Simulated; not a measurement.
# La4Ni4O12, a composed functional: a self-consistent calculation at fixed positions

Program: an electronic-structure code (development build), plane waves with its own PAW datasets. The cell is disordered. It was generated, and needn't be a real material.

## Input

Lengths are in Å, energies in eV and positions fractional. Keys for the starting density, mixing and convergence are left out.

```yaml
crystal:
  lattice:
    - [6.509091, 0.682885, 0.178302]
    - [-0.066088, 5.457941, -0.618512]
    - [-0.249503, 1.125964, 6.560188]
  atoms:
    - { symbol: La, position: [0.772556, 0.143031, 0.418298] }
    - { symbol: La, position: [0.665931, 0.643325, 0.116957] }
    - { symbol: La, position: [0.57069, 0.653675, 0.603413] }
    - { symbol: La, position: [0.220539, 0.89698, 0.273033] }
    - { symbol: Ni, position: [0.949615, 0.401092, 0.718828] }
    - { symbol: Ni, position: [0.077669, 0.532007, 0.04778] }
    - { symbol: Ni, position: [0.382755, 0.401078, 0.911398] }
    - { symbol: Ni, position: [0.748395, 0.115917, 0.878047] }
    - { symbol: O, position: [0.093734, 0.788225, 0.830709] }
    - { symbol: O, position: [0.243698, 0.373295, 0.655283] }
    - { symbol: O, position: [0.889151, 0.827279, 0.694807] }
    - { symbol: O, position: [0.108787, 0.305086, 0.421951] }
    - { symbol: O, position: [0.396666, 0.220971, 0.417644] }
    - { symbol: O, position: [0.283717, 0.488489, 0.43339] }
    - { symbol: O, position: [0.379234, 0.805351, 0.895678] }
    - { symbol: O, position: [0.192698, 0.714377, 0.6181] }
    - { symbol: O, position: [0.981264, 0.687824, 0.499992] }
    - { symbol: O, position: [0.477891, 0.189702, 0.188094] }
    - { symbol: O, position: [0.164104, 0.194447, 0.987671] }
    - { symbol: O, position: [0.4212, 0.057019, 0.988672] }
kpoints:
  mp_grid: { grid: [3, 4, 3], shift: [0.5, 0.0, 0.0] }
magnetization:
  spin_polarized: false
scf:
  occupations: { method: fermi_dirac, width: 0.0384 }
  lower_state_search: "off"
hamiltonian:
  pseudopotentials: { kind: paw }
  xc: { exchange: { rpw86: 0.13, b88: 0.87 }, correlation: pbe }
basis:
  ecutwfc: 420
```

## Result

- Free energy: -55307.2187 eV per cell, -2765.3609 eV per atom (its zero depends on the PAW datasets)
- Energy extrapolated to zero smearing: -55307.1820 eV per cell
- Valence electrons: 188
- k-points at the start of the run: 19
- Spin: not polarised

Electrons near each atom are the smooth valence density's integral over a sphere (radii in Å: La 1.40, Ni 1.38, O 0.95). The spheres may overlap, only waves up to 11 Å⁻¹ are summed, and the values aren't ionic charges.

| Atom | Electrons |
|---|---|
| La 1 | 8.45 |
| La 2 | 8.41 |
| La 3 | 8.50 |
| La 4 | 8.48 |
| Ni 5 | 17.84 |
| Ni 6 | 17.93 |
| Ni 7 | 18.28 |
| Ni 8 | 17.41 |
| O 9 | 5.53 |
| O 10 | 5.62 |
| O 11 | 5.65 |
| O 12 | 5.63 |
| O 13 | 5.65 |
| O 14 | 5.72 |
| O 15 | 5.63 |
| O 16 | 5.69 |
| O 17 | 5.64 |
| O 18 | 5.67 |
| O 19 | 5.59 |
| O 20 | 5.69 |

Long-wave Fourier components of the smooth valence density, as its integral over the cell times exp(-iG·r), in electrons:

| h k l | d, Å | Re | Im |
|---|---|---|---|
| 0 0 1 | 6.650 | 20.8 | 28.8 |
| 1 0 0 | 6.521 | 12.8 | -20.1 |
| 0 1 0 | 5.463 | -27.2 | -17.0 |
| 1 0 1 | 4.661 | -19.8 | 7.89 |
| 1 0 -1 | 4.651 | -0.13 | -17.9 |
| 1 1 0 | 4.383 | -14.0 | 30.3 |
| 0 1 1 | 4.345 | 2.49 | -19.5 |
| 0 1 -1 | 4.108 | -2.93 | 2.87 |
| 1 -1 0 | 4.017 | -18.6 | 14.2 |
| 1 1 1 | 3.741 | -9.57 | 18.1 |
| 1 1 -1 | 3.582 | 1.69 | 3.81 |
| 1 -1 -1 | 3.502 | 8.72 | 8.37 |
| 1 -1 1 | 3.378 | -23.8 | -4.96 |
| 0 0 2 | 3.325 | 17.3 | 15.7 |

This state isn't known to be the ground state.
